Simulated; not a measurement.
# Zr2O2Si2, r2SCAN: a self-consistent calculation at fixed positions

Program: an electronic-structure code (development build), plane waves with its own PAW datasets. The cell matches entry 1538428 of the Crystallography Open Database, at 1.021 times its volume per atom.

## Input

Lengths are in Å, energies in eV and positions fractional. Keys for the starting density, mixing and convergence are left out.

```yaml
crystal:
  lattice:
    - [3.54416282, 0.0, 0.0]
    - [0.0, 3.54416282, 0.0]
    - [0.0, 0.0, 7.984435]
  atoms:
    - { symbol: Zr, position: [0.0, 0.5, 0.27] }
    - { symbol: Zr, position: [0.5, 0.0, 0.73] }
    - { symbol: O, position: [0.0, 0.5, 0.625] }
    - { symbol: O, position: [0.5, 0.0, 0.375] }
    - { symbol: Si, position: [0.0, 0.0, 0.0] }
    - { symbol: Si, position: [0.5, 0.5, 0.0] }
kpoints:
  mp_grid: { grid: [5, 5, 3], shift: [0.5, 0.5, 0.0] }
magnetization:
  spin_polarized: false
scf:
  occupations: { method: gaussian, width: 0.0464 }
  lower_state_search: "off"
hamiltonian:
  pseudopotentials: { kind: paw }
  xc: r2scan
basis:
  ecutwfc: 500
```

## Result

- Free energy: -10808.6190 eV per cell, -1801.4365 eV per atom (its zero depends on the PAW datasets)
- Energy extrapolated to zero smearing: -10808.6171 eV per cell
- Valence electrons: 44
- k-points at the start of the run: 12
- Spin: not polarised

Electrons near each atom are the smooth valence density's integral over a sphere (radii in Å: Zr 1.40, O 0.95, Si 1.40). The spheres may overlap, only waves up to 11 Å⁻¹ are summed, and the values aren't ionic charges.

| Atom | Electrons |
|---|---|
| Zr 1 | 9.71 |
| Zr 2 | 9.71 |
| O 3 | 5.49 |
| O 4 | 5.49 |
| Si 5 | 3.67 |
| Si 6 | 3.67 |

Long-wave Fourier components of the smooth valence density, as its integral over the cell times exp(-iG·r), in electrons:

| h k l | d, Å | Re | Im |
|---|---|---|---|
| 0 0 1 | 7.984 | -4.09 | 0.00 |
| 0 0 2 | 3.992 | -10.9 | 0.00 |
| 0 1 1 | 3.239 | 0.00 | 5.89 |
| 0 1 -1 | 3.239 | 0.00 | -5.89 |
| 1 0 1 | 3.239 | 0.00 | -5.89 |
| 1 0 -1 | 3.239 | 0.00 | 5.89 |
| 0 0 3 | 2.662 | 10.4 | 0.00 |
| 0 1 2 | 2.650 | 0.00 | 5.92 |
| 0 1 -2 | 2.650 | 0.00 | -5.92 |
| 1 0 2 | 2.650 | 0.00 | -5.92 |
| 1 0 -2 | 2.650 | 0.00 | 5.92 |
| 1 1 0 | 2.506 | -15.9 | 0.00 |
| 1 -1 0 | 2.506 | -15.9 | 0.00 |
| 1 1 1 | 2.391 | 7.17 | 0.00 |

This state isn't known to be the ground state.
